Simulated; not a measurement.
# K2CdS2Br6, PBE: a self-consistent calculation at fixed positions

Program: an electronic-structure code (development build), plane waves with its own PAW datasets. The cell is a known structure type with other elements put in, at an estimated volume. It was generated, and needn't be a real material.

## Input

Lengths are in Å, energies in eV and positions fractional. Keys for the starting density, mixing and convergence are left out.

```yaml
crystal:
  lattice:
    - [6.807867, 0.0, 0.0]
    - [-3.403934, 5.895786, 0.0]
    - [0.0, -3.93052, 7.547144]
  atoms:
    - { symbol: K, position: [0.80396, 0.60782, 0.41178] }
    - { symbol: K, position: [0.19604, 0.39218, 0.58822] }
    - { symbol: Cd, position: [0.0, 0.0, 0.0] }
    - { symbol: S, position: [0.624, 0.2479, 0.8719] }
    - { symbol: S, position: [0.376, 0.7521, 0.1281] }
    - { symbol: Br, position: [0.74196, 0.01822, 0.76018] }
    - { symbol: Br, position: [0.74196, 0.48392, 0.76018] }
    - { symbol: Br, position: [0.27626, 0.01822, 0.76018] }
    - { symbol: Br, position: [0.25804, 0.98178, 0.23982] }
    - { symbol: Br, position: [0.72374, 0.98178, 0.23982] }
    - { symbol: Br, position: [0.25804, 0.51608, 0.23982] }
kpoints:
  mp_grid: { grid: [3, 4, 3], shift: [0.0, 0.0, 0.0] }
magnetization:
  spin_polarized: false
scf:
  occupations: { method: fermi_dirac }
  lower_state_search: "off"
hamiltonian:
  pseudopotentials: { kind: paw }
  xc: pbe
total_charge: 1
basis:
  ecutwfc: 420
```

## Result

- Free energy: -29832.7224 eV per cell, -2712.0657 eV per atom (its zero depends on the PAW datasets)
- Energy extrapolated to zero smearing: -29832.6131 eV per cell
- Valence electrons: 91
- k-points at the start of the run: 19
- Spin: not polarised

Electrons near each atom are the smooth valence density's integral over a sphere (radii in Å: K 1.40, Cd 1.40, S 1.32, Br 1.40). The spheres may overlap, only waves up to 11 Å⁻¹ are summed, and the values aren't ionic charges.

| Atom | Electrons |
|---|---|
| K 1 | 7.81 |
| K 2 | 7.81 |
| Cd 3 | 18.70 |
| S 4 | 6.21 |
| S 5 | 6.21 |
| Br 6 | 6.41 |
| Br 7 | 6.41 |
| Br 8 | 6.41 |
| Br 9 | 6.41 |
| Br 10 | 6.41 |
| Br 11 | 6.41 |

Long-wave Fourier components of the smooth valence density, as its integral over the cell times exp(-iG·r), in electrons:

| h k l | d, Å | Re | Im |
|---|---|---|---|
| 0 0 1 | 7.547 | 14.6 | 0.00 |
| 1 -1 0 | 5.705 | 13.0 | 0.00 |
| 0 1 -1 | 5.705 | 13.0 | 0.00 |
| 1 0 0 | 5.705 | 13.0 | 0.00 |
| 0 1 0 | 5.229 | 16.6 | 0.00 |
| 1 0 -1 | 5.229 | 16.6 | 0.00 |
| 1 -1 1 | 5.229 | 16.6 | 0.00 |
| 1 -1 -1 | 4.083 | 2.25 | 0.00 |
| 1 0 1 | 4.083 | 2.23 | 0.00 |
| 0 1 -2 | 4.083 | 2.24 | 0.00 |
| 0 0 2 | 3.774 | -3.13 | 0.00 |
| 0 1 1 | 3.591 | 33.8 | 0.00 |
| 1 0 -2 | 3.591 | 33.8 | 0.00 |
| 1 -1 2 | 3.591 | 33.8 | 0.00 |

This state isn't known to be the ground state.
